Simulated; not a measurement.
# Y4Bi4, r2SCAN: a self-consistent calculation at fixed positions

Program: an electronic-structure code (development build), plane waves with its own PAW datasets. The cell is a known structure type with other elements put in, then strained and with its atoms displaced. It was generated, and needn't be a real material.

## Input

Lengths are in Å, energies in eV and positions fractional. Keys for the starting density, mixing and convergence are left out.

```yaml
crystal:
  lattice:
    - [7.232113, -0.005986, 0.002987]
    - [-0.005626, 6.796228, -0.000713]
    - [0.001828, -0.000464, 4.464033]
  atoms:
    - { symbol: "Y", position: [0.184987, 0.01938, 0.258339] }
    - { symbol: "Y", position: [0.806654, 0.988492, 0.773927] }
    - { symbol: "Y", position: [0.686436, 0.499018, 0.729608] }
    - { symbol: "Y", position: [0.308088, 0.498026, 0.241217] }
    - { symbol: Bi, position: [0.596606, 0.18964, 0.272546] }
    - { symbol: Bi, position: [0.417027, 0.794625, 0.7497] }
    - { symbol: Bi, position: [0.099621, 0.302954, 0.779467] }
    - { symbol: Bi, position: [0.900475, 0.695492, 0.210625] }
kpoints:
  mp_grid: { grid: [3, 3, 4], shift: [0.5, 0.0, 0.0] }
magnetization:
  spin_polarized: false
scf:
  occupations: { method: methfessel_paxton, width: 0.0438 }
  lower_state_search: "off"
hamiltonian:
  pseudopotentials: { kind: paw }
  xc: r2scan
basis:
  ecutwfc: 500
```

## Result

- Free energy: -65088.1925 eV per cell, -8136.0241 eV per atom (its zero depends on the PAW datasets)
- Energy extrapolated to zero smearing: -65088.1924 eV per cell
- Valence electrons: 104
- k-points at the start of the run: 19
- Spin: not polarised

Electrons near each atom are the smooth valence density's integral over a sphere (radii in Å: Y 1.40, Bi 1.40). The spheres may overlap, only waves up to 11 Å⁻¹ are summed, and the values aren't ionic charges.

| Atom | Electrons |
|---|---|
| Y 1 | 8.93 |
| Y 2 | 8.98 |
| Y 3 | 8.99 |
| Y 4 | 8.96 |
| Bi 5 | 13.18 |
| Bi 6 | 13.18 |
| Bi 7 | 13.21 |
| Bi 8 | 13.19 |

Long-wave Fourier components of the smooth valence density, as the integral over the cell of the density times exp(-iG·r), in electrons:

| h k l | d, Å | Re | Im |
|---|---|---|---|
| 1 0 0 | 7.232 | -0.92 | 1.03 |
| 0 1 0 | 6.796 | -0.31 | -0.24 |
| 1 -1 0 | 4.957 | 1.84 | 2.07 |
| 1 1 0 | 4.949 | -3.41 | 0.12 |
| 0 0 1 | 4.464 | 3.37 | 0.16 |
| 1 0 1 | 3.800 | 2.54 | -1.30 |
| 1 0 -1 | 3.797 | 7.53 | 0.66 |
| 0 1 -1 | 3.732 | 0.94 | 2.76 |
| 0 1 1 | 3.731 | -2.44 | 1.14 |
| 2 0 0 | 3.616 | -4.23 | -1.51 |
| 0 2 0 | 3.398 | -4.98 | -1.92 |
| 1 -1 1 | 3.318 | -24.8 | 2.81 |
| 1 -1 -1 | 3.316 | 29.2 | 1.61 |
| 1 1 1 | 3.315 | 23.2 | 1.55 |

This state isn't known to be the ground state.
